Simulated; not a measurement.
# SmCdGe2YbRh2, PBE: a self-consistent calculation at fixed positions

Program: an electronic-structure code (development build), plane waves with its own PAW datasets. The cell is a stack of two films. It was generated, and needn't be a real material.

## Input

Lengths are in Å, energies in eV and positions fractional. Keys for the starting density, mixing and convergence are left out.

```yaml
crystal:
  lattice:
    - [4.000896, 0.014856, 0.034781]
    - [0.014856, 3.897596, 0.045833]
    - [0.085167, 0.112229, 9.59803]
  atoms:
    - { symbol: Sm, position: [0.88948, 0.664863, 0.093931] }
    - { symbol: Cd, position: [0.384063, 0.164363, 0.273899] }
    - { symbol: Ge, position: [0.245295, 0.041588, 0.881038] }
    - { symbol: Ge, position: [0.225728, 0.049843, 0.604077] }
    - { symbol: Yb, position: [0.749459, 0.555534, 0.746126] }
    - { symbol: Rh, position: [0.245457, 0.55233, 0.465874] }
    - { symbol: Rh, position: [0.746191, 0.051421, 0.468223] }
kpoints:
  mp_grid: { grid: [5, 5, 2], shift: [0.0, 0.0, 0.0] }
magnetization:
  spin_polarized: true
scf:
  occupations: { method: fermi_dirac }
hamiltonian:
  pseudopotentials: { kind: paw }
  xc: pbe
basis:
  ecutwfc: 420
```

## Result

- Free energy: -51691.5794 eV per cell, -7384.5113 eV per atom (its zero depends on the PAW datasets)
- Energy extrapolated to zero smearing: -51691.3537 eV per cell
- Valence electrons: 122
- k-points at the start of the run: 26
- Spin: collinear
- Total spin moment of the cell: about 6.0 μB

Electrons near each atom are the smooth valence density's integral over a sphere (radii in Å: Sm 1.40, Cd 1.40, Ge 1.40, Yb 1.40, Rh 1.40). The spheres may overlap, only waves up to 11 Å⁻¹ are summed, and the values aren't ionic charges. The spin moments are the program's own, from other spheres that don't overlap.

| Atom | Electrons | Spin moment, μB |
|---|---|---|
| Sm 1 | 13.73 | 5.63 |
| Cd 2 | 19.05 | 0.01 |
| Ge 3 | 12.92 | -0.01 |
| Ge 4 | 13.58 | 0.00 |
| Yb 5 | 22.06 | 0.01 |
| Rh 6 | 16.46 | 0.00 |
| Rh 7 | 16.45 | 0.00 |

Long-wave Fourier components of the smooth valence density, as its integral over the cell times exp(-iG·r), in electrons:

| h k l | d, Å | Re | Im |
|---|---|---|---|
| 0 0 1 | 9.595 | -23.6 | 6.32 |
| 0 0 2 | 4.798 | -1.82 | 4.57 |
| 1 0 0 | 4.000 | -1.32 | -6.69 |
| 0 1 0 | 3.897 | 6.05 | -3.88 |
| 1 0 1 | 3.715 | -3.73 | 14.9 |
| 1 0 -1 | 3.670 | 18.1 | -1.02 |
| 0 1 1 | 3.640 | -15.6 | 1.24 |
| 0 1 -1 | 3.581 | 4.69 | 17.9 |
| 0 0 3 | 3.198 | -15.3 | -9.26 |
| 1 0 2 | 3.099 | 22.5 | -19.5 |
| 0 1 2 | 3.060 | 20.8 | 14.6 |
| 1 0 -2 | 3.046 | 3.41 | 1.48 |
| 0 1 -2 | 2.991 | 0.31 | 0.28 |
| 1 1 0 | 2.801 | -22.9 | -7.06 |

This state isn't known to be the ground state. An open f shell has many self-consistent states, and a run often ends in a higher one.
